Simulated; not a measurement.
# TlS2CrAs, ωPBEh: a self-consistent calculation at fixed positions

Program: an electronic-structure code (development build), plane waves with its own PAW datasets. The cell is a crystal's, with a point defect. It was generated, and needn't be a real material.

## Input

Lengths are in Å, energies in eV and positions fractional. Keys for the starting density, mixing and convergence are left out.

```yaml
crystal:
  lattice:
    - [3.806049, -0.020665, -0.013712]
    - [-1.920922, 3.32651, 0.000163]
    - [-1.937308, 1.099761, 7.93689]
  atoms:
    - { symbol: Tl, position: [0.169586, 0.821729, 0.498864] }
    - { symbol: S, position: [0.387257, 0.599187, 0.169648] }
    - { symbol: Cr, position: [0.993552, 0.991937, 0.997712], spin: 3.0 }
    - { symbol: S, position: [0.593067, 0.392558, 0.825423] }
    - { symbol: As, position: [0.710056, 0.233262, 0.251981] }
kpoints:
  mp_grid: { grid: [3, 3, 1], shift: [0, 0, 0] }
magnetization:
  spin_polarized: true
scf:
  occupations: { method: fermi_dirac }
hamiltonian:
  pseudopotentials: { kind: paw }
  xc: wpbeh
basis:
  ecutwfc: 420
```

## Result

The hybrid ran on the mesh above. Its free energy and density were then corrected to a 6×6×3 mesh, by adding the change that a PBE run showed between the two meshes.

- Free energy: -21475.6582 eV per cell, -4295.1316 eV per atom (its zero depends on the PAW datasets)
- Valence electrons: 54
- k-points at the start of the run: 5
- Spin: collinear
- Total spin moment of the cell: about 3.7 μB

Electrons near each atom are the smooth valence density's integral over a sphere (radii in Å: Tl 1.40, S 1.32, Cr 1.40, As 1.40). The spheres may overlap, only waves up to 11 Å⁻¹ are summed, and the values aren't ionic charges. The spin moments are the program's own, from other spheres that don't overlap.

| Atom | Electrons | Spin moment, μB |
|---|---|---|
| Tl 1 | 11.21 | 0.03 |
| S 2 | 5.70 | 0.03 |
| Cr 3 | 13.04 | 3.45 |
| S 4 | 5.25 | -0.10 |
| As 5 | 14.42 | 0.06 |

Long-wave Fourier components of the smooth valence density, as its integral over the cell times exp(-iG·r), in electrons:

| h k l | d, Å | Re | Im |
|---|---|---|---|
| 0 0 1 | 7.932 | 6.24 | -13.7 |
| 0 0 2 | 3.966 | 3.74 | 0.79 |
| 1 -1 -1 | 3.287 | 11.6 | -4.71 |
| 0 1 0 | 3.286 | 9.45 | -3.44 |
| 1 0 0 | 3.251 | 6.07 | 3.83 |
| 1 -1 0 | 3.191 | -3.29 | -7.64 |
| 0 1 1 | 3.191 | -2.94 | -7.00 |
| 1 0 -1 | 3.174 | -2.94 | 4.05 |
| 1 -1 -2 | 2.902 | 10.2 | -4.06 |
| 0 1 -1 | 2.901 | 11.4 | -4.50 |
| 1 0 1 | 2.866 | 10.9 | 8.13 |
| 1 -1 1 | 2.716 | 15.2 | 14.6 |
| 0 1 2 | 2.716 | 14.6 | 15.8 |
| 1 0 -2 | 2.714 | 18.2 | -14.1 |

This state isn't known to be the ground state. A hybrid can settle in a wrong state on a partly filled d or f shell, so these values are doubtful.
